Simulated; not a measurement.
# ReNb, PBE: a self-consistent calculation at fixed positions

Program: an electronic-structure code (development build), plane waves with its own PAW datasets. The system is an isolated atom, molecule or cluster in a periodic box.

## Input

Lengths are in Å, energies in eV and positions fractional. Keys for the starting density, mixing and convergence are left out.

```yaml
crystal:
  lattice:
    - [11.47377, 0.0, 0.0]
    - [0.0, 9.843078, 0.0]
    - [0.0, 0.0, 11.160206]
  atoms:
    - { symbol: Re, position: [0.384012681, 0.463731836, 0.587015931], spin: 5.0 }
    - { symbol: Nb, position: [0.615987319, 0.536268164, 0.412984069], spin: -5.0 }
kpoints:
  mp_grid: { grid: [1, 1, 1], shift: [0.0, 0.0, 0.0] }
magnetization:
  spin_polarized: true
scf:
  occupations: { method: fermi_dirac }
hamiltonian:
  pseudopotentials: { kind: paw }
  xc: pbe
basis:
  ecutwfc: 420
```

## Result

- Free energy: -15406.8666 eV per cell, -7703.4333 eV per atom (its zero depends on the PAW datasets)
- Energy extrapolated to zero smearing: -15406.7716 eV per cell
- Valence electrons: 28
- k-points at the start of the run: 1
- Spin: collinear
- Total spin moment of the cell: about 0.0 μB

Electrons near each atom are the smooth valence density's integral over a sphere (radii in Å: Re 1.40, Nb 1.40). The spheres may overlap, only waves up to 11 Å⁻¹ are summed, and the values aren't ionic charges. The spin moments are the program's own, from other spheres that don't overlap.

| Atom | Electrons | Spin moment, μB |
|---|---|---|
| Re 1 | 12.99 | 4.11 |
| Nb 2 | 11.05 | -3.34 |

Long-wave Fourier components of the smooth valence density, as its integral over the cell times exp(-iG·r), in electrons:

| h k l | d, Å | Re | Im |
|---|---|---|---|
| 1 0 0 | 11.474 | -19.9 | -1.36 |
| 0 0 1 | 11.160 | -22.7 | 1.07 |
| 0 1 0 | 9.843 | -25.4 | -0.47 |
| 1 0 1 | 8.000 | 24.8 | 0.37 |
| 1 0 -1 | 8.000 | 7.55 | 1.85 |
| 1 1 0 | 7.471 | 14.4 | 1.61 |
| 1 -1 0 | 7.471 | 21.8 | 0.96 |
| 0 1 1 | 7.382 | 23.5 | -0.63 |
| 0 1 -1 | 7.382 | 17.8 | 1.39 |
| 1 1 1 | 6.208 | -21.7 | -0.79 |
| 1 1 -1 | 6.208 | -1.83 | -1.84 |
| 1 -1 1 | 6.208 | -23.6 | 0.09 |
| 1 -1 -1 | 6.208 | -11.9 | -1.66 |
| 2 0 0 | 5.737 | 2.81 | 1.81 |

This state isn't known to be the ground state.
